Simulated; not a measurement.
# F6FeNb, PBEsol: a self-consistent calculation at fixed positions

Program: an electronic-structure code (development build), plane waves with its own PAW datasets. The cell is strained, with displaced atoms. It was generated, and needn't be a real material.

## Input

Lengths are in Å, energies in eV and positions fractional. Keys for the starting density, mixing and convergence are left out.

```yaml
crystal:
  lattice:
    - [2.830458, 4.812034, -0.062255]
    - [-2.604878, 4.681795, -0.036589]
    - [-0.097629, -3.214494, 4.756931]
  atoms:
    - { symbol: F, position: [0.355493, 0.171477, 0.251925] }
    - { symbol: F, position: [0.746922, 0.362836, 0.280445] }
    - { symbol: F, position: [0.175765, 0.72172, 0.269169] }
    - { symbol: F, position: [0.630217, 0.836414, 0.744282] }
    - { symbol: F, position: [0.266645, 0.647937, 0.748861] }
    - { symbol: F, position: [0.825704, 0.246119, 0.733692] }
    - { symbol: Fe, position: [0.993852, 0.993824, 0.996404] }
    - { symbol: Nb, position: [0.505663, 0.49896, 0.49836] }
kpoints:
  mp_grid: { grid: [4, 4, 4], shift: [0.0, 0.5, 0.5] }
magnetization:
  spin_polarized: false
scf:
  occupations: { method: fermi_dirac }
  lower_state_search: "off"
hamiltonian:
  pseudopotentials: { kind: paw }
  xc: pbesol
basis:
  ecutwfc: 420
```

## Result

- Free energy: -13748.4724 eV per cell, -1718.5591 eV per atom (its zero depends on the PAW datasets)
- Energy extrapolated to zero smearing: -13748.3409 eV per cell
- Valence electrons: 71
- k-points at the start of the run: 32
- Spin: not polarised

Electrons near each atom are the smooth valence density's integral over a sphere (radii in Å: F 0.96, Fe 1.40, Nb 1.40). The spheres may overlap, only waves up to 11 Å⁻¹ are summed, and the values aren't ionic charges.

| Atom | Electrons |
|---|---|
| F 1 | 6.73 |
| F 2 | 6.71 |
| F 3 | 6.76 |
| F 4 | 6.74 |
| F 5 | 6.69 |
| F 6 | 6.73 |
| Fe 7 | 15.25 |
| Nb 8 | 12.31 |

Long-wave Fourier components of the smooth valence density, as its integral over the cell times exp(-iG·r), in electrons:

| h k l | d, Å | Re | Im |
|---|---|---|---|
| 0 0 1 | 4.723 | 1.28 | 0.38 |
| 1 0 0 | 4.532 | 1.05 | 0.45 |
| 1 1 -1 | 4.525 | 0.77 | 0.29 |
| 0 1 0 | 4.388 | 1.74 | 0.47 |
| 1 0 -1 | 4.015 | 28.9 | -0.44 |
| 1 1 0 | 3.904 | 29.3 | 0.76 |
| 0 1 -1 | 3.874 | 29.7 | -0.91 |
| 1 1 -2 | 2.866 | 10.7 | -1.94 |
| 1 0 1 | 2.828 | 9.96 | -1.19 |
| 0 1 1 | 2.807 | 10.9 | 2.80 |
| 2 1 -1 | 2.790 | 5.35 | 0.91 |
| 1 -1 0 | 2.715 | 3.13 | 1.07 |
| 1 2 -1 | 2.677 | 3.33 | -0.65 |
| 1 0 -2 | 2.462 | 7.05 | 0.65 |

This state isn't known to be the ground state.
